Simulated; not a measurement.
# H2Y2Ge, r2SCAN: a self-consistent calculation at fixed positions

Program: an electronic-structure code (development build), plane waves with its own PAW datasets. The cell is a known structure type with other elements put in, at an estimated volume. It was generated, and needn't be a real material.

## Input

Lengths are in Å, energies in eV and positions fractional. Keys for the starting density, mixing and convergence are left out.

```yaml
crystal:
  lattice:
    - [1.930241, 3.343273, 0.0]
    - [-1.930241, 3.343273, 0.0]
    - [0.0, 0.0, 6.333425]
  atoms:
    - { symbol: H, position: [0.3333, 0.3334, 0.607] }
    - { symbol: H, position: [0.6667, 0.6666, 0.393] }
    - { symbol: "Y", position: [0.3333, 0.3334, 0.2265] }
    - { symbol: "Y", position: [0.6667, 0.6666, 0.7735] }
    - { symbol: Ge, position: [0.0, 0.0, 0.0] }
kpoints:
  mp_grid: { grid: [5, 5, 3], shift: [0.0, 0.0, 0.5] }
magnetization:
  spin_polarized: false
scf:
  occupations: { method: fermi_dirac }
  lower_state_search: "off"
hamiltonian:
  pseudopotentials: { kind: paw }
  xc: r2scan
basis:
  ecutwfc: 500
```

## Result

- Free energy: -12057.0460 eV per cell, -2411.4092 eV per atom (its zero depends on the PAW datasets)
- Energy extrapolated to zero smearing: -12057.0358 eV per cell
- Valence electrons: 38
- k-points at the start of the run: 24
- Spin: not polarised

Electrons near each atom are the smooth valence density's integral over a sphere (radii in Å: H 0.66, Y 1.40, Ge 1.40). The spheres may overlap, only waves up to 11 Å⁻¹ are summed, and the values aren't ionic charges.

| Atom | Electrons |
|---|---|
| H 1 | 0.65 |
| H 2 | 0.65 |
| Y 3 | 9.02 |
| Y 4 | 9.02 |
| Ge 5 | 13.64 |

Long-wave Fourier components of the smooth valence density, as its integral over the cell times exp(-iG·r), in electrons:

| h k l | d, Å | Re | Im |
|---|---|---|---|
| 0 0 1 | 6.333 | 14.1 | 0.00 |
| 0 1 0 | 3.343 | 3.70 | 0.00 |
| 1 1 0 | 3.343 | 3.71 | 0.00 |
| 1 0 0 | 3.343 | 3.71 | 0.00 |
| 0 0 2 | 3.167 | -0.14 | 0.00 |
| 0 1 1 | 2.957 | 1.57 | 0.00 |
| 0 1 -1 | 2.957 | 17.6 | 0.00 |
| 1 1 1 | 2.957 | 17.6 | 0.00 |
| 1 1 -1 | 2.957 | 1.57 | 0.00 |
| 1 0 1 | 2.957 | 1.57 | 0.00 |
| 1 0 -1 | 2.957 | 17.6 | 0.00 |
| 0 1 2 | 2.299 | 8.67 | 0.00 |
| 0 1 -2 | 2.299 | 14.3 | 0.00 |
| 1 1 2 | 2.299 | 14.3 | 0.00 |

This state isn't known to be the ground state.
